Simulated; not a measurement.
# CaS, PBE: a self-consistent calculation at fixed positions

Program: an electronic-structure code (development build), plane waves with its own PAW datasets. The cell is a known structure type with other elements put in, at an estimated volume. It was generated, and needn't be a real material.

## Input

Lengths are in Å, energies in eV and positions fractional. Keys for the starting density, mixing and convergence are left out.

```yaml
crystal:
  lattice:
    - [0.0, 2.7344, 2.7344]
    - [2.7344, 0.0, 2.7344]
    - [2.7344, 2.7344, 0.0]
  atoms:
    - { symbol: Ca, position: [0.5, 0.5, 0.5] }
    - { symbol: S, position: [0.0, 0.0, 0.0] }
kpoints:
  mp_grid: { grid: [6, 6, 6], shift: [0.0, 0.0, 0.0] }
magnetization:
  spin_polarized: false
scf:
  occupations: { method: fermi_dirac }
  lower_state_search: "off"
hamiltonian:
  pseudopotentials: { kind: paw }
  xc: pbe
basis:
  ecutwfc: 420
```

## Result

- Free energy: -2723.1067 eV per cell, -1361.5534 eV per atom (its zero depends on the PAW datasets)
- Energy extrapolated to zero smearing: -2723.1067 eV per cell
- Valence electrons: 16
- k-points at the start of the run: 16
- Spin: not polarised

Electrons near each atom are the smooth valence density's integral over a sphere (radii in Å: Ca 1.40, S 1.32). The spheres may overlap, only waves up to 11 Å⁻¹ are summed, and the values aren't ionic charges.

| Atom | Electrons |
|---|---|
| Ca 1 | 8.60 |
| S 2 | 5.49 |

Long-wave Fourier components of the smooth valence density, as its integral over the cell times exp(-iG·r), in electrons:

| h k l | d, Å | Re | Im |
|---|---|---|---|
| 0 0 1 | 3.157 | -2.92 | 0.00 |
| 0 1 0 | 3.157 | -2.92 | 0.00 |
| 1 0 0 | 3.157 | -2.92 | 0.00 |
| 1 1 1 | 3.157 | -2.92 | 0.00 |
| 0 1 1 | 2.734 | 7.48 | 0.00 |
| 1 0 1 | 2.734 | 7.48 | 0.00 |
| 1 1 0 | 2.734 | 7.48 | 0.00 |
| 0 1 -1 | 1.933 | 4.05 | 0.00 |
| 1 0 -1 | 1.933 | 4.05 | 0.00 |
| 1 1 2 | 1.933 | 4.05 | 0.00 |
| 1 2 1 | 1.933 | 4.05 | 0.00 |
| 1 -1 0 | 1.933 | 4.05 | 0.00 |
| 2 1 1 | 1.933 | 4.05 | 0.00 |
| 0 1 2 | 1.649 | -2.40 | 0.00 |

This state isn't known to be the ground state.
